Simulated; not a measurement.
# Mg2Sb2Sr, PBE: a self-consistent calculation at fixed positions

Program: an electronic-structure code (development build), plane waves with its own PAW datasets. The cell is strained, with displaced atoms. It was generated, and needn't be a real material.

## Input

Lengths are in Å, energies in eV and positions fractional. Keys for the starting density, mixing and convergence are left out.

```yaml
crystal:
  lattice:
    - [4.667071, 0.006536, 0.002913]
    - [-2.327875, 4.052917, -0.001232]
    - [0.004853, 0.000432, 7.791067]
  atoms:
    - { symbol: Mg, position: [0.311615, 0.686611, 0.625925] }
    - { symbol: Mg, position: [0.707629, 0.381308, 0.31599] }
    - { symbol: Sb, position: [0.358968, 0.675105, 0.300269] }
    - { symbol: Sb, position: [0.733764, 0.291049, 0.763835] }
    - { symbol: Sr, position: [0.989638, 0.949705, 0.006075] }
kpoints:
  mp_grid: { grid: [5, 5, 3], shift: [0.5, 0.5, 0.5] }
magnetization:
  spin_polarized: false
scf:
  occupations: { method: fermi_dirac }
  lower_state_search: "off"
hamiltonian:
  pseudopotentials: { kind: paw }
  xc: pbe
basis:
  ecutwfc: 420
```

## Result

- Free energy: -20363.2854 eV per cell, -4072.6571 eV per atom (its zero depends on the PAW datasets)
- Energy extrapolated to zero smearing: -20363.2839 eV per cell
- Valence electrons: 60
- k-points at the start of the run: 38
- Spin: not polarised

Electrons near each atom are the smooth valence density's integral over a sphere (radii in Å: Mg 1.40, Sb 1.40, Sr 1.40). The spheres may overlap, only waves up to 11 Å⁻¹ are summed, and the values aren't ionic charges.

| Atom | Electrons |
|---|---|
| Mg 1 | 9.06 |
| Mg 2 | 9.01 |
| Sb 3 | 13.40 |
| Sb 4 | 13.30 |
| Sr 5 | 8.04 |

Long-wave Fourier components of the smooth valence density, as its integral over the cell times exp(-iG·r), in electrons:

| h k l | d, Å | Re | Im |
|---|---|---|---|
| 0 0 1 | 7.791 | -4.74 | -1.50 |
| 0 1 0 | 4.056 | -10.9 | 3.00 |
| 1 0 0 | 4.050 | -7.04 | 3.17 |
| 1 -1 0 | 4.040 | -18.1 | 3.31 |
| 0 0 2 | 3.896 | -18.8 | 5.74 |
| 0 1 1 | 3.598 | 19.8 | -0.20 |
| 0 1 -1 | 3.598 | 1.84 | -9.48 |
| 1 0 1 | 3.595 | 4.27 | 10.5 |
| 1 0 -1 | 3.592 | 16.3 | 1.01 |
| 1 -1 1 | 3.588 | 13.4 | -12.1 |
| 1 -1 -1 | 3.585 | 8.54 | 0.72 |
| 0 1 2 | 2.810 | 19.5 | 2.28 |
| 0 1 -2 | 2.809 | 5.80 | 10.4 |
| 1 0 2 | 2.809 | 1.80 | -9.48 |

This state isn't known to be the ground state.
